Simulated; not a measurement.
# BaHo2NiO5, PBE +U: a self-consistent calculation at fixed positions

Program: an electronic-structure code (development build), plane waves with its own PAW datasets. The cell is strained, with displaced atoms. It was generated, and needn't be a real material.

## Input

Lengths are in Å, energies in eV and positions fractional. Keys for the starting density, mixing and convergence are left out.

```yaml
crystal:
  lattice:
    - [-0.000899, 5.865923, 0.014529]
    - [3.839113, -0.000588, 0.001741]
    - [1.916483, 2.918354, -5.746049]
  atoms:
    - { symbol: Ba, position: [0.999948, 0.953913, 0.019933] }
    - { symbol: Ho, position: [0.699829, 0.195361, 0.584708], spin: 4.0 }
    - { symbol: Ho, position: [0.276438, 0.763631, 0.437632], spin: -4.0 }
    - { symbol: Ni, position: [0.511396, 0.476822, 0.004724], spin: 2.0 }
    - { symbol: O, position: [0.10367, 0.350954, 0.306671] }
    - { symbol: O, position: [0.565221, 0.377577, 0.300874] }
    - { symbol: O, position: [0.913278, 0.67735, 0.708261] }
    - { symbol: O, position: [0.406407, 0.69339, 0.685605] }
    - { symbol: O, position: [0.484417, 0.984977, 0.995723] }
kpoints:
  mp_grid: { grid: [4, 5, 3], shift: [0.0, 0.5, 0.5] }
magnetization:
  spin_polarized: true
scf:
  occupations: { method: fermi_dirac }
hamiltonian:
  pseudopotentials: { kind: paw }
  xc: pbe
  hubbard:
    sites:
      - { species: Ho, l: f, u_eff: 4.64 }
      - { species: Ni, l: d, u_eff: 6.32 }
    projectors: all-electron-ortho-atomic
basis:
  ecutwfc: 420
```

## Result

- Free energy: -37273.1421 eV per cell, -4141.4602 eV per atom (its zero depends on the PAW datasets)
- Energy extrapolated to zero smearing: -37273.1421 eV per cell
- Valence electrons: 100
- k-points at the start of the run: 31
- Spin: collinear
- Total spin moment of the cell: about 2.0 μB

Electrons near each atom are the smooth valence density's integral over a sphere (radii in Å: Ba 1.40, Ho 1.40, Ni 1.38, O 0.95). The spheres may overlap, only waves up to 11 Å⁻¹ are summed, and the values aren't ionic charges. The spin moments are the program's own, from other spheres that don't overlap.

| Atom | Electrons | Spin moment, μB |
|---|---|---|
| Ba 1 | 7.37 | 0.00 |
| Ho 2 | 18.86 | 3.93 |
| Ho 3 | 19.13 | -3.88 |
| Ni 4 | 17.64 | 1.65 |
| O 5 | 5.65 | 0.04 |
| O 6 | 5.67 | 0.04 |
| O 7 | 5.68 | 0.04 |
| O 8 | 5.69 | 0.03 |
| O 9 | 5.74 | 0.05 |

Long-wave Fourier components of the smooth valence density, as its integral over the cell times exp(-iG·r), in electrons:

| h k l | d, Å | Re | Im |
|---|---|---|---|
| 0 0 1 | 5.754 | -10.6 | 0.99 |
| 1 0 0 | 5.237 | -23.8 | -1.43 |
| 1 0 1 | 5.216 | -23.0 | 2.10 |
| 0 1 0 | 3.643 | -9.12 | 2.27 |
| 0 1 1 | 3.641 | -9.90 | 2.11 |
| 1 0 -1 | 3.218 | 4.70 | 3.34 |
| 1 -1 0 | 3.213 | -14.5 | -2.35 |
| 1 1 1 | 3.212 | -14.9 | -3.41 |
| 1 0 2 | 3.203 | 2.97 | -0.04 |
| 2 0 1 | 2.933 | 29.5 | -0.16 |
| 0 0 2 | 2.877 | 22.4 | -3.36 |
| 1 1 0 | 2.809 | 34.0 | 5.69 |
| 1 -1 -1 | 2.808 | 33.3 | -1.08 |
| 1 -1 1 | 2.803 | 34.4 | -10.4 |

This state isn't known to be the ground state. An open f shell has many self-consistent states, and a run often ends in a higher one.
